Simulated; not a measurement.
# I2O8Rb2, RPBE: a self-consistent calculation at fixed positions

Program: an electronic-structure code (development build), plane waves with its own PAW datasets. The cell is a known structure type with other elements put in, at an estimated volume, with no exact symmetry. It was generated, and needn't be a real material.

## Input

Lengths are in Å, energies in eV and positions fractional. Keys for the starting density, mixing and convergence are left out.

```yaml
crystal:
  lattice:
    - [0.07806482, 6.04488314, -0.01431345]
    - [5.74138541, 0.07806482, -0.12272794]
    - [3.04491537, 3.07724058, -6.72678532]
  atoms:
    - { symbol: I, position: [0.882047, 0.615767, 0.751034] }
    - { symbol: I, position: [0.135156, 0.377243, 0.251212] }
    - { symbol: O, position: [0.253221, 0.189326, 0.401092] }
    - { symbol: O, position: [0.675154, 0.325175, 0.899] }
    - { symbol: O, position: [0.837221, 0.428376, 0.395985] }
    - { symbol: O, position: [0.930129, 0.768454, 0.905333] }
    - { symbol: O, position: [0.735056, 0.82554, 0.594732] }
    - { symbol: O, position: [0.311198, 0.666893, 0.095759] }
    - { symbol: O, position: [0.170945, 0.583242, 0.59674] }
    - { symbol: O, position: [0.08426, 0.237887, 0.095867] }
    - { symbol: Rb, position: [0.374309, 0.111967, 0.756787] }
    - { symbol: Rb, position: [0.632142, 0.886556, 0.251619] }
kpoints:
  mp_grid: { grid: [4, 4, 3], shift: [0.5, 0.5, 0.0] }
magnetization:
  spin_polarized: false
scf:
  occupations: { method: gaussian, width: 0.0459 }
  lower_state_search: "off"
hamiltonian:
  pseudopotentials: { kind: paw }
  xc: rpbe
basis:
  ecutwfc: 420
```

## Result

- Free energy: -26133.2988 eV per cell, -2177.7749 eV per atom (its zero depends on the PAW datasets)
- Energy extrapolated to zero smearing: -26133.2988 eV per cell
- Valence electrons: 100
- k-points at the start of the run: 24
- Spin: not polarised

Electrons near each atom are the smooth valence density's integral over a sphere (radii in Å: I 1.40, O 0.95, Rb 1.40). The spheres may overlap, only waves up to 11 Å⁻¹ are summed, and the values aren't ionic charges.

| Atom | Electrons |
|---|---|
| I 1 | 16.49 |
| I 2 | 17.31 |
| O 3 | 5.91 |
| O 4 | 5.74 |
| O 5 | 5.70 |
| O 6 | 5.61 |
| O 7 | 5.65 |
| O 8 | 5.86 |
| O 9 | 5.74 |
| O 10 | 5.67 |
| Rb 11 | 7.48 |
| Rb 12 | 7.48 |

Long-wave Fourier components of the smooth valence density, as the integral over the cell of the density times exp(-iG·r), in electrons:

| h k l | d, Å | Re | Im |
|---|---|---|---|
| 0 0 1 | 6.654 | 0.39 | -0.23 |
| 1 0 1 | 5.511 | -18.9 | -0.51 |
| 1 0 0 | 5.494 | 20.0 | -1.61 |
| 0 1 1 | 5.349 | -18.3 | 0.00 |
| 0 1 0 | 5.190 | -19.0 | -0.38 |
| 1 1 1 | 4.216 | 2.23 | 1.54 |
| 1 -1 0 | 4.107 | -1.44 | 0.49 |
| 1 1 2 | 3.616 | 35.9 | -0.80 |
| 1 0 2 | 3.583 | -16.7 | 0.26 |
| 0 1 2 | 3.582 | 18.1 | 0.91 |
| 1 0 -1 | 3.569 | 17.0 | -0.56 |
| 1 -1 -1 | 3.538 | -36.2 | 1.08 |
| 1 1 0 | 3.509 | -35.2 | 1.83 |
| 1 -1 1 | 3.453 | 34.0 | -3.27 |

This state isn't known to be the ground state.
